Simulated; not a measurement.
# Tl3S6Cr3, revPBE: a self-consistent calculation at fixed positions

Program: an electronic-structure code (development build), plane waves with its own PAW datasets. The cell is a slab in vacuum. It was generated, and needn't be a real material.

## Input

Lengths are in Å, energies in eV and positions fractional. Keys for the starting density, mixing and convergence are left out.

```yaml
crystal:
  lattice:
    - [3.557486, 0.0, 0.0]
    - [1.87376, 7.511225, 0.0]
    - [0.0, 0.0, 21.395236]
  atoms:
    - { symbol: Tl, position: [0.672366, 0.469177, 0.042363] }
    - { symbol: Tl, position: [0.184669, 0.414951, 0.194721] }
    - { symbol: Tl, position: [0.736631, 0.374177, 0.344219] }
    - { symbol: S, position: [0.364073, 0.143084, 0.094961] }
    - { symbol: S, position: [0.871003, 0.062014, 0.22025] }
    - { symbol: S, position: [0.383826, 0.002691, 0.382633] }
    - { symbol: Cr, position: [0.901938, 0.975695, 0.037295] }
    - { symbol: Cr, position: [0.480286, 0.916327, 0.176702] }
    - { symbol: Cr, position: [0.947896, 0.858659, 0.323281] }
    - { symbol: S, position: [0.990629, 0.791845, 0.118058] }
    - { symbol: S, position: [0.573946, 0.69326, 0.249573] }
    - { symbol: S, position: [0.080195, 0.668817, 0.408908] }
kpoints:
  mp_grid: { grid: [5, 3, 1], shift: [0.0, 0.0, 0.0] }
magnetization:
  spin_polarized: false
scf:
  occupations: { method: cold, width: 0.0426 }
  lower_state_search: "off"
hamiltonian:
  pseudopotentials: { kind: paw }
  xc: revpbe
basis:
  ecutwfc: 420
```

## Result

- Free energy: -49933.1148 eV per cell, -4161.0929 eV per atom (its zero depends on the PAW datasets)
- Energy extrapolated to zero smearing: -49933.1149 eV per cell
- Valence electrons: 117
- k-points at the start of the run: 8
- Spin: not polarised

Electrons near each atom are the smooth valence density's integral over a sphere (radii in Å: Tl 1.40, S 1.32, Cr 1.40). The spheres may overlap, only waves up to 11 Å⁻¹ are summed, and the values aren't ionic charges.

| Atom | Electrons |
|---|---|
| Tl 1 | 11.15 |
| Tl 2 | 11.20 |
| Tl 3 | 11.14 |
| S 4 | 5.30 |
| S 5 | 5.40 |
| S 6 | 5.14 |
| Cr 7 | 13.13 |
| Cr 8 | 13.80 |
| Cr 9 | 13.11 |
| S 10 | 5.49 |
| S 11 | 5.32 |
| S 12 | 5.08 |

Long-wave Fourier components of the smooth valence density, as its integral over the cell times exp(-iG·r), in electrons:

| h k l | d, Å | Re | Im |
|---|---|---|---|
| 0 0 1 | 21.395 | 24.0 | -80.3 |
| 0 0 2 | 10.698 | -13.2 | -11.1 |
| 0 1 0 | 7.511 | 13.3 | 10.7 |
| 0 0 3 | 7.132 | 15.7 | -17.2 |
| 0 1 1 | 7.087 | 15.8 | -12.2 |
| 0 1 -1 | 7.087 | -1.94 | 6.13 |
| 0 1 2 | 6.147 | -3.88 | -11.3 |
| 0 1 -2 | 6.147 | 1.49 | 2.06 |
| 0 0 4 | 5.349 | -7.42 | -12.3 |
| 0 1 3 | 5.172 | -2.22 | -3.27 |
| 0 1 -3 | 5.172 | -0.55 | 3.41 |
| 0 1 4 | 4.357 | -3.82 | -2.89 |
| 0 1 -4 | 4.357 | -2.98 | 0.89 |
| 0 0 5 | 4.279 | 17.1 | 2.26 |

This state isn't known to be the ground state.
